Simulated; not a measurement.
# Co2, PBE with spin-orbit coupling: a self-consistent calculation at fixed positions

Program: an electronic-structure code (development build), plane waves with its own PAW datasets. The cell is a known structure type with other elements put in, then strained and with its atoms displaced. It was generated, and needn't be a real material.

## Input

Lengths are in Å, energies in eV and positions fractional. Keys for the starting density, mixing and convergence are left out.

```yaml
crystal:
  lattice:
    - [1.290254, 2.142324, -0.059494]
    - [-1.30356, 2.150006, 0.00306]
    - [-0.100491, -0.052341, 3.921504]
  atoms:
    - { symbol: Co, position: [0.323978, 0.369112, 0.268079], spin: 3, spin_axis: [0.51578, 0.85639, -0.02378] }
    - { symbol: Co, position: [0.67832, 0.705927, 0.726104], spin: 3, spin_axis: [0.51578, 0.85639, -0.02378] }
kpoints:
  mp_grid: { grid: [8, 8, 5], shift: [0.0, 0.5, 0.0] }
magnetization:
  noncollinear: true
  spin_orbit: true
scf:
  occupations: { method: fermi_dirac }
hamiltonian:
  pseudopotentials: { kind: paw_fr }
  xc: pbe
basis:
  ecutwfc: 420
```

## Result

- Free energy: -10252.6478 eV per cell, -5126.3239 eV per atom (its zero depends on the PAW datasets)
- Energy extrapolated to zero smearing: -10252.6188 eV per cell
- Valence electrons: 34
- k-points at the start of the run: 160
- Spin: spinor wavefunctions
- Total spin moment of the cell: about (1.7, 2.8, -0.1) μB

Electrons near each atom are the smooth valence density's integral over a sphere (radii in Å: Co 1.39). The spheres may overlap, only waves up to 11 Å⁻¹ are summed, and the values aren't ionic charges. The spin moments are the program's own, under a smooth weight round each atom that overlaps its neighbours', so an atom can show some of a neighbour's spin and they needn't add up to the total.

| Atom | Electrons | Spin moment (x, y, z), μB |
|---|---|---|
| Co 1 | 17.08 | 0.85, 1.41, -0.04 |
| Co 2 | 17.08 | 0.85, 1.41, -0.04 |

Long-wave Fourier components of the smooth valence density, as its integral over the cell times exp(-iG·r), in electrons:

| h k l | d, Å | Re | Im |
|---|---|---|---|
| 0 0 1 | 3.917 | -3.72 | -0.07 |
| 0 1 0 | 2.225 | -9.91 | 2.38 |
| 1 0 0 | 2.211 | -9.13 | 0.07 |
| 1 1 0 | 2.146 | -11.1 | 2.74 |
| 1 0 -1 | 1.974 | 17.8 | -0.46 |
| 0 1 1 | 1.959 | -14.6 | 3.22 |
| 0 0 2 | 1.958 | -18.0 | -0.66 |
| 0 1 -1 | 1.911 | 16.4 | -4.27 |
| 1 1 -1 | 1.903 | -13.1 | 3.49 |
| 1 0 1 | 1.881 | -14.9 | -0.17 |
| 1 1 1 | 1.861 | 15.5 | -3.55 |
| 1 0 -2 | 1.509 | 2.74 | -0.12 |
| 0 1 2 | 1.492 | 9.65 | -1.95 |
| 1 1 -2 | 1.466 | 10.0 | -2.88 |

This state isn't known to be the ground state.
